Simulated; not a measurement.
# K2Cu2O4, r2SCAN: a self-consistent calculation at fixed positions

Program: an electronic-structure code (development build), plane waves with its own PAW datasets. The cell is strained, with displaced atoms. It was generated, and needn't be a real material.

## Input

Lengths are in Å, energies in eV and positions fractional. Keys for the starting density, mixing and convergence are left out.

```yaml
crystal:
  lattice:
    - [4.4099, -0.032933, 0.046533]
    - [2.249224, -5.891519, 0.101045]
    - [-0.057714, 0.071755, -5.346469]
  atoms:
    - { symbol: K, position: [0.331874, 0.428361, 0.786528] }
    - { symbol: K, position: [0.73329, 0.586756, 0.285151] }
    - { symbol: Cu, position: [0.00387, 0.011376, 0.760071] }
    - { symbol: Cu, position: [0.029124, 0.983764, 0.256281] }
    - { symbol: O, position: [0.080791, 0.823021, 0.005477] }
    - { symbol: O, position: [0.881772, 0.211537, 0.495891] }
    - { symbol: O, position: [0.923271, 0.190026, 0.00939] }
    - { symbol: O, position: [0.097717, 0.794053, 0.502756] }
kpoints:
  mp_grid: { grid: [5, 3, 4], shift: [0.0, 0.0, 0.0] }
magnetization:
  spin_polarized: false
scf:
  occupations: { method: tetrahedron }
  lower_state_search: "off"
hamiltonian:
  pseudopotentials: { kind: paw }
  xc: r2scan
basis:
  ecutwfc: 500
```

## Result

- Free energy: -18619.3773 eV per cell, -2327.4222 eV per atom (its zero depends on the PAW datasets)
- Valence electrons: 80
- k-points at the start of the run: 31
- Spin: not polarised

Electrons near each atom are the smooth valence density's integral over a sphere (radii in Å: K 1.40, Cu 1.40, O 0.95). The spheres may overlap, only waves up to 11 Å⁻¹ are summed, and the values aren't ionic charges.

| Atom | Electrons |
|---|---|
| K 1 | 7.86 |
| K 2 | 7.89 |
| Cu 3 | 20.46 |
| Cu 4 | 20.78 |
| O 5 | 5.88 |
| O 6 | 5.67 |
| O 7 | 5.77 |
| O 8 | 5.72 |

Long-wave Fourier components of the smooth valence density, as the integral over the cell of the density times exp(-iG·r), in electrons:

| h k l | d, Å | Re | Im |
|---|---|---|---|
| 0 1 0 | 5.873 | 29.1 | 0.88 |
| 0 0 1 | 5.344 | 0.36 | -0.61 |
| 1 1 0 | 4.147 | 46.6 | -2.28 |
| 1 0 0 | 4.108 | 45.5 | -2.12 |
| 0 1 -1 | 4.006 | -6.43 | -1.15 |
| 0 1 1 | 3.902 | 9.94 | -1.99 |
| 1 1 -1 | 3.324 | 11.0 | -0.70 |
| 1 0 -1 | 3.273 | -6.96 | -0.55 |
| 1 0 1 | 3.241 | 8.54 | -4.95 |
| 1 1 1 | 3.231 | -9.28 | 3.68 |
| 1 2 0 | 2.949 | 28.8 | -3.79 |
| 0 2 0 | 2.937 | 19.4 | 1.12 |
| 1 -1 0 | 2.907 | 30.3 | -4.73 |
| 0 0 2 | 2.672 | -18.5 | 6.03 |

This state isn't known to be the ground state.
